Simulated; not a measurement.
# C2Rb2Pt, a composed functional: a self-consistent calculation at fixed positions

Program: an electronic-structure code (development build), plane waves with its own PAW datasets. The cell is a known structure type with other elements put in, at an estimated volume. It was generated, and needn't be a real material.

## Input

Lengths are in Å, energies in eV and positions fractional. Keys for the starting density, mixing and convergence are left out.

```yaml
crystal:
  lattice:
    - [5.580656, 0.0, 0.0]
    - [-2.790328, 4.83299, 0.0]
    - [0.0, 0.0, 5.183475]
  atoms:
    - { symbol: C, position: [0.0, 0.0, 0.3795] }
    - { symbol: C, position: [0.0, 0.0, 0.6205] }
    - { symbol: Rb, position: [0.3333, 0.6667, 0.2683] }
    - { symbol: Rb, position: [0.6667, 0.3333, 0.7317] }
    - { symbol: Pt, position: [0.0, 0.0, 0.0] }
kpoints:
  mp_grid: { grid: [4, 4, 4], shift: [0.0, 0.0, 0.5] }
magnetization:
  spin_polarized: false
scf:
  occupations: { method: methfessel_paxton, width: 0.2719 }
  lower_state_search: "off"
hamiltonian:
  pseudopotentials: { kind: paw }
  xc: { exchange: { b88: 0.28, pbe: 0.72 }, correlation: pbe }
basis:
  ecutwfc: 420
```

## Result

- Free energy: -19578.8154 eV per cell, -3915.7631 eV per atom (its zero depends on the PAW datasets)
- Energy extrapolated to zero smearing: -19578.8154 eV per cell
- Valence electrons: 44
- k-points at the start of the run: 20
- Spin: not polarised

Electrons near each atom are the smooth valence density's integral over a sphere (radii in Å: C 1.06, Rb 1.40, Pt 1.40). The spheres may overlap, only waves up to 11 Å⁻¹ are summed, and the values aren't ionic charges.

| Atom | Electrons |
|---|---|
| C 1 | 4.37 |
| C 2 | 4.37 |
| Rb 3 | 7.46 |
| Rb 4 | 7.46 |
| Pt 5 | 17.28 |

Long-wave Fourier components of the smooth valence density, as its integral over the cell times exp(-iG·r), in electrons:

| h k l | d, Å | Re | Im |
|---|---|---|---|
| 0 0 1 | 5.184 | 8.75 | 0.00 |
| 0 1 0 | 4.833 | 15.1 | 0.00 |
| 1 0 0 | 4.833 | 15.1 | 0.00 |
| 1 -1 0 | 4.833 | 15.1 | 0.00 |
| 0 1 1 | 3.535 | 17.7 | 0.00 |
| 0 1 -1 | 3.535 | 0.34 | 0.00 |
| 1 0 1 | 3.535 | 0.34 | 0.00 |
| 1 0 -1 | 3.535 | 17.7 | 0.00 |
| 1 -1 1 | 3.535 | 17.7 | 0.00 |
| 1 -1 -1 | 3.535 | 0.34 | 0.00 |
| 1 1 0 | 2.790 | 21.8 | 0.00 |
| 1 -2 0 | 2.790 | 21.8 | 0.00 |
| 2 -1 0 | 2.790 | 21.8 | 0.00 |
| 0 0 2 | 2.592 | 3.08 | 0.00 |

This state isn't known to be the ground state.
